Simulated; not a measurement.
# LaSi2Pd2, PBE0: a self-consistent calculation at fixed positions

Program: an electronic-structure code (development build), plane waves with its own PAW datasets. The cell is a known structure type with other elements put in, at an estimated volume. It was generated, and needn't be a real material.

## Input

Lengths are in Å, energies in eV and positions fractional. Keys for the starting density, mixing and convergence are left out.

```yaml
crystal:
  lattice:
    - [0.0, 4.164884, 0.0]
    - [4.164884, 0.0, 0.0]
    - [2.082442, 2.082442, -4.888001]
  atoms:
    - { symbol: La, position: [0.0, 0.0, 0.0], spin: 0.0 }
    - { symbol: Si, position: [0.39, 0.39, 0.22], spin: 0.0 }
    - { symbol: Si, position: [0.61, 0.61, 0.78], spin: 0.0 }
    - { symbol: Pd, position: [0.75, 0.25, 0.5], spin: 1.0 }
    - { symbol: Pd, position: [0.25, 0.75, 0.5], spin: 1.0 }
kpoints:
  mp_grid: { grid: [3, 3, 2], shift: [0, 0, 0] }
magnetization:
  spin_polarized: true
scf:
  occupations: { method: cold, width: 0.0212 }
hamiltonian:
  pseudopotentials: { kind: paw }
  xc: pbe0
basis:
  ecutwfc: 420
```

## Result

The hybrid ran on the mesh above. Its free energy and density were then corrected to a 5×5×4 mesh, by adding the change that a PBE run showed between the two meshes.

- Free energy: -21480.5633 eV per cell, -4296.1127 eV per atom (its zero depends on the PAW datasets)
- Valence electrons: 55
- k-points at the start of the run: 8
- Spin: collinear
- Total spin moment of the cell: about 0.1 μB

Electrons near each atom are the smooth valence density's integral over a sphere (radii in Å: La 1.40, Si 1.40, Pd 1.40). The spheres may overlap, only waves up to 11 Å⁻¹ are summed, and the values aren't ionic charges. The spin moments are the program's own, from other spheres that don't overlap.

| Atom | Electrons | Spin moment, μB |
|---|---|---|
| La 1 | 8.26 | 0.02 |
| Si 2 | 3.82 | 0.00 |
| Si 3 | 3.82 | 0.00 |
| Pd 4 | 17.59 | 0.01 |
| Pd 5 | 17.59 | 0.01 |

Long-wave Fourier components of the smooth valence density, as its integral over the cell times exp(-iG·r), in electrons:

| h k l | d, Å | Re | Im |
|---|---|---|---|
| 0 0 1 | 4.888 | -22.1 | 0.00 |
| 0 1 0 | 3.832 | 2.79 | 0.00 |
| 0 1 1 | 3.832 | 2.79 | 0.00 |
| 1 0 0 | 3.832 | 2.79 | 0.00 |
| 1 0 1 | 3.832 | 2.79 | 0.00 |
| 1 1 1 | 2.945 | -17.2 | 0.00 |
| 1 -1 0 | 2.945 | -17.2 | 0.00 |
| 0 1 2 | 2.567 | 3.39 | 0.00 |
| 0 1 -1 | 2.567 | 3.38 | 0.00 |
| 1 0 2 | 2.567 | 3.39 | 0.00 |
| 1 0 -1 | 2.567 | 3.38 | 0.00 |
| 1 1 0 | 2.522 | 22.9 | 0.00 |
| 1 1 2 | 2.522 | 22.9 | 0.00 |
| 1 -1 1 | 2.522 | 22.9 | 0.00 |

This state isn't known to be the ground state.
